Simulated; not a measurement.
# Sn3Rh3Ho3Co4As4, PBE: a self-consistent calculation at fixed positions

Program: an electronic-structure code (development build), plane waves with its own PAW datasets. The cell is a stack of two films. It was generated, and needn't be a real material.

## Input

Lengths are in Å, energies in eV and positions fractional. Keys for the starting density, mixing and convergence are left out.

```yaml
crystal:
  lattice:
    - [3.595377, -0.036721, 0.033452]
    - [0.068139, -6.791954, 0.05891]
    - [0.118459, -0.112424, 12.825842]
  atoms:
    - { symbol: Sn, position: [0.054009, 0.506969, 0.236653] }
    - { symbol: Sn, position: [0.111208, 0.071751, 0.074372] }
    - { symbol: Sn, position: [0.056262, 0.98321, 0.518197] }
    - { symbol: Rh, position: [0.59667, 0.355302, 0.076759] }
    - { symbol: Ho, position: [0.532436, 0.650433, 0.439964] }
    - { symbol: Ho, position: [0.58527, 0.760186, 0.077549] }
    - { symbol: Ho, position: [0.604434, 0.17094, 0.320863] }
    - { symbol: Rh, position: [0.09498, 0.845628, 0.272921] }
    - { symbol: Rh, position: [0.103098, 0.370561, 0.482594] }
    - { symbol: Co, position: [0.687393, 0.096092, 0.933608] }
    - { symbol: Co, position: [0.182295, 0.58697, 0.936857] }
    - { symbol: Co, position: [0.173076, 0.57906, 0.784015] }
    - { symbol: Co, position: [0.698712, 0.089883, 0.758694] }
    - { symbol: As, position: [0.701529, 0.450173, 0.863863] }
    - { symbol: As, position: [0.224916, 0.257191, 0.687131] }
    - { symbol: As, position: [0.19729, 0.959689, 0.858526] }
    - { symbol: As, position: [0.698065, 0.737497, 0.683751] }
kpoints:
  mp_grid: { grid: [5, 3, 2], shift: [0.0, 0.5, 0.5] }
magnetization:
  spin_polarized: false
scf:
  occupations: { method: fermi_dirac }
  lower_state_search: "off"
hamiltonian:
  pseudopotentials: { kind: paw }
  xc: pbe
basis:
  ecutwfc: 420
```

## Result

- Free energy: -111161.8612 eV per cell, -6538.9330 eV per atom (its zero depends on the PAW datasets)
- Energy extrapolated to zero smearing: -111160.7224 eV per cell
- Valence electrons: 284
- k-points at the start of the run: 15
- Spin: not polarised

Electrons near each atom are the smooth valence density's integral over a sphere (radii in Å: Sn 1.40, Rh 1.40, Ho 1.40, Co 1.39, As 1.40). The spheres may overlap, only waves up to 11 Å⁻¹ are summed, and the values aren't ionic charges.

| Atom | Electrons |
|---|---|
| Sn 1 | 12.49 |
| Sn 2 | 12.62 |
| Sn 3 | 12.25 |
| Rh 4 | 16.31 |
| Ho 5 | 19.14 |
| Ho 6 | 19.23 |
| Ho 7 | 19.01 |
| Rh 8 | 16.36 |
| Rh 9 | 16.25 |
| Co 10 | 17.36 |
| Co 11 | 17.43 |
| Co 12 | 17.63 |
| Co 13 | 17.19 |
| As 14 | 14.62 |
| As 15 | 14.14 |
| As 16 | 14.41 |
| As 17 | 13.98 |

Long-wave Fourier components of the smooth valence density, as its integral over the cell times exp(-iG·r), in electrons:

| h k l | d, Å | Re | Im |
|---|---|---|---|
| 0 0 1 | 12.823 | 28.3 | 16.1 |
| 0 1 0 | 6.790 | -3.68 | 0.89 |
| 0 0 2 | 6.411 | -3.29 | 30.6 |
| 0 1 1 | 6.044 | 8.08 | 1.37 |
| 0 1 -1 | 5.959 | -2.59 | 2.10 |
| 0 1 2 | 4.702 | -5.08 | -4.45 |
| 0 1 -2 | 4.622 | -10.0 | 6.74 |
| 0 0 3 | 4.274 | -4.53 | -24.6 |
| 0 1 3 | 3.646 | 20.0 | 0.00 |
| 1 0 0 | 3.594 | -4.38 | 1.09 |
| 0 1 -3 | 3.590 | 16.8 | -17.3 |
| 1 0 1 | 3.478 | -9.04 | 15.8 |
| 1 0 -1 | 3.445 | -13.8 | 4.83 |
| 0 2 0 | 3.395 | 8.92 | -32.8 |

This state isn't known to be the ground state.
